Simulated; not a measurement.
# Bi4Nd2Au2, r2SCAN: a self-consistent calculation at fixed positions

Program: an electronic-structure code (development build), plane waves with its own PAW datasets. The cell matches entry 1561800 of the Crystallography Open Database, at 0.992 times its volume per atom.

## Input

Lengths are in Å, energies in eV and positions fractional. Keys for the starting density, mixing and convergence are left out.

```yaml
crystal:
  lattice:
    - [4.58887, 0.0, 0.0]
    - [0.0, 4.58887, 0.0]
    - [0.0, 0.0, 9.830871]
  atoms:
    - { symbol: Bi, position: [0.25, 0.25, 0.8174] }
    - { symbol: Bi, position: [0.75, 0.75, 0.1826] }
    - { symbol: Nd, position: [0.75, 0.75, 0.7617] }
    - { symbol: Nd, position: [0.25, 0.25, 0.2383] }
    - { symbol: Bi, position: [0.75, 0.25, 0.5] }
    - { symbol: Bi, position: [0.25, 0.75, 0.5] }
    - { symbol: Au, position: [0.75, 0.25, 0.0] }
    - { symbol: Au, position: [0.25, 0.75, 0.0] }
kpoints:
  mp_grid: { grid: [4, 4, 2], shift: [0.5, 0.5, 0.5] }
magnetization:
  spin_polarized: false
scf:
  occupations: { method: fermi_dirac }
  lower_state_search: standard
hamiltonian:
  pseudopotentials: { kind: paw }
  xc: r2scan
basis:
  ecutwfc: 500
```

## Result

- Free energy: -90661.3975 eV per cell, -11332.6747 eV per atom (its zero depends on the PAW datasets)
- Energy extrapolated to zero smearing: -90661.0845 eV per cell
- Valence electrons: 126
- k-points at the start of the run: 16 (the crystal's symmetry wasn't imposed)
- Spin: not polarised

Electrons near each atom are the smooth valence density's integral over a sphere (radii in Å: Bi 1.40, Nd 1.40, Au 1.40). The spheres may overlap, only waves up to 11 Å⁻¹ are summed, and the values aren't ionic charges.

| Atom | Electrons |
|---|---|
| Bi 1 | 12.98 |
| Bi 2 | 12.98 |
| Nd 3 | 11.52 |
| Nd 4 | 11.52 |
| Bi 5 | 12.90 |
| Bi 6 | 12.91 |
| Au 7 | 17.93 |
| Au 8 | 17.93 |

Long-wave Fourier components of the smooth valence density, as its integral over the cell times exp(-iG·r), in electrons:

| h k l | d, Å | Re | Im |
|---|---|---|---|
| 0 0 1 | 9.831 | 21.6 | 0.00 |
| 0 0 2 | 4.915 | 19.2 | 0.00 |
| 0 1 1 | 4.158 | 1.08 | 0.00 |
| 0 1 -1 | 4.158 | -1.08 | 0.00 |
| 1 0 1 | 4.158 | 1.08 | 0.00 |
| 1 0 -1 | 4.158 | -1.08 | 0.00 |
| 0 1 2 | 3.354 | 11.1 | 0.00 |
| 0 1 -2 | 3.354 | -11.1 | 0.00 |
| 1 0 2 | 3.354 | 11.1 | 0.00 |
| 1 0 -2 | 3.354 | -11.1 | 0.00 |
| 0 0 3 | 3.277 | -11.7 | 0.00 |
| 1 1 0 | 3.245 | 10.9 | 0.00 |
| 1 -1 0 | 3.245 | -10.9 | 0.00 |
| 1 1 1 | 3.081 | 0.11 | 0.00 |

This state isn't known to be the ground state.
